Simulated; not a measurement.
# Au4Cu2, r2SCAN: a self-consistent calculation at fixed positions

Program: an electronic-structure code (development build), plane waves with its own PAW datasets. The cell is a known structure type with other elements put in, at an estimated volume. It was generated, and needn't be a real material.

## Input

Lengths are in Å, energies in eV and positions fractional. Keys for the starting density, mixing and convergence are left out.

```yaml
crystal:
  lattice:
    - [0.0, 3.650221, 3.650221]
    - [3.650221, 0.0, 3.650221]
    - [3.650221, 3.650221, 0.0]
  atoms:
    - { symbol: Au, position: [0.5, 0.5, 0.5], spin: 0.0 }
    - { symbol: Au, position: [0.0, 0.5, 0.5], spin: 0.0 }
    - { symbol: Au, position: [0.5, 0.5, 0.0], spin: 0.0 }
    - { symbol: Au, position: [0.5, 0.0, 0.5], spin: 0.0 }
    - { symbol: Cu, position: [0.125, 0.125, 0.125], spin: -1.0 }
    - { symbol: Cu, position: [0.875, 0.875, 0.875], spin: 1.0 }
kpoints:
  mp_grid: { grid: [4, 4, 4], shift: [0.0, 0.0, 0.0] }
magnetization:
  spin_polarized: true
  magnetic_field: -22.12
scf:
  occupations: { method: fermi_dirac, width: 0.0332 }
hamiltonian:
  pseudopotentials: { kind: paw }
  xc: r2scan
basis:
  ecutwfc: 500
```

## Result

- Free energy: -65913.9499 eV per cell, -10985.6583 eV per atom (its zero depends on the PAW datasets)
- Energy extrapolated to zero smearing: -65913.9460 eV per cell
- Valence electrons: 114
- k-points at the start of the run: 8
- Spin: collinear, with every site's spin moment under 0.01 μB

Electrons near each atom are the smooth valence density's integral over a sphere (radii in Å: Au 1.40, Cu 1.40). The spheres may overlap, only waves up to 11 Å⁻¹ are summed, and the values aren't ionic charges.

| Atom | Electrons |
|---|---|
| Au 1 | 18.27 |
| Au 2 | 18.27 |
| Au 3 | 18.27 |
| Au 4 | 18.27 |
| Cu 5 | 18.15 |
| Cu 6 | 18.15 |

Long-wave Fourier components of the smooth valence density, as its integral over the cell times exp(-iG·r), in electrons:

| h k l | d, Å | Re | Im |
|---|---|---|---|
| 0 1 0 | 4.215 | -6.18 | 0.00 |
| 1 0 0 | 4.215 | -6.18 | 0.00 |
| 1 1 1 | 4.215 | 6.18 | 0.00 |
| 0 0 1 | 4.215 | -6.18 | 0.00 |
| 1 1 2 | 2.581 | -27.0 | 0.00 |
| 1 -1 0 | 2.581 | 27.0 | 0.00 |
| 0 1 -1 | 2.581 | 27.0 | 0.00 |
| 1 0 -1 | 2.581 | 27.0 | 0.00 |
| 1 2 1 | 2.581 | -27.0 | 0.00 |
| 2 1 1 | 2.581 | -27.0 | 0.00 |
| 0 1 2 | 2.201 | -33.8 | 0.00 |
| 0 2 1 | 2.201 | -33.8 | 0.00 |
| 1 0 2 | 2.201 | -33.8 | 0.00 |
| 1 2 2 | 2.201 | -33.8 | 0.00 |

This state isn't known to be the ground state.
